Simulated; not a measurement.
# TiF3, r2SCAN: a self-consistent calculation at fixed positions

Program: an electronic-structure code (development build), plane waves with its own PAW datasets. The cell is a known structure type with other elements put in, at an estimated volume. It was generated, and needn't be a real material.

## Input

Lengths are in Å, energies in eV and positions fractional. Keys for the starting density, mixing and convergence are left out.

```yaml
crystal:
  lattice:
    - [3.84922924, 0.0, 0.0]
    - [0.0, 3.84922924, 0.0]
    - [0.0, 0.0, 3.84922924]
  atoms:
    - { symbol: Ti, position: [0.0, 0.0, 0.0], spin: 2.0 }
    - { symbol: F, position: [0.5, 0.0, 0.0] }
    - { symbol: F, position: [0.0, 0.5, 0.0] }
    - { symbol: F, position: [0.0, 0.0, 0.5] }
kpoints:
  mp_grid: { grid: [5, 5, 5], shift: [0.5, 0.5, 0.5] }
magnetization:
  spin_polarized: true
scf:
  occupations: { method: gaussian, width: 0.0663 }
hamiltonian:
  pseudopotentials: { kind: paw }
  xc: r2scan
basis:
  ecutwfc: 500
```

## Result

- Free energy: -4939.4369 eV per cell, -1234.8592 eV per atom (its zero depends on the PAW datasets)
- Valence electrons: 33
- Spin: collinear
- Total spin moment of the cell: about 1.0 μB

Electrons near each atom are the smooth valence density's integral over a sphere (radii in Å: Ti 1.40, F 0.96). The spheres may overlap, only waves up to 11 Å⁻¹ are summed, and the values aren't ionic charges. The spin moments are the program's own, from other spheres that don't overlap.

| Atom | Electrons | Spin moment, μB |
|---|---|---|
| Ti 1 | 11.90 | 0.71 |
| F 2 | 6.81 | 0.00 |
| F 3 | 6.81 | -0.01 |
| F 4 | 6.81 | -0.01 |

Long-wave Fourier components of the smooth valence density, as its integral over the cell times exp(-iG·r), in electrons:

| h k l | d, Å | Re | Im |
|---|---|---|---|
| 0 0 1 | 3.849 | 14.5 | 0.00 |
| 0 1 0 | 3.849 | 14.5 | 0.00 |
| 1 0 0 | 3.849 | 14.4 | 0.00 |
| 0 1 1 | 2.722 | 1.49 | 0.00 |
| 0 1 -1 | 2.722 | 1.43 | 0.00 |
| 1 0 1 | 2.722 | 1.44 | 0.00 |
| 1 0 -1 | 2.722 | 1.44 | 0.00 |
| 1 1 0 | 2.722 | 1.44 | 0.00 |
| 1 -1 0 | 2.722 | 1.44 | 0.00 |
| 1 1 1 | 2.222 | -7.84 | 0.00 |
| 1 1 -1 | 2.222 | -7.87 | 0.00 |
| 1 -1 1 | 2.222 | -7.87 | 0.00 |
| 1 -1 -1 | 2.222 | -7.84 | 0.00 |
| 0 0 2 | 1.925 | 16.2 | 0.00 |

This state isn't known to be the ground state.
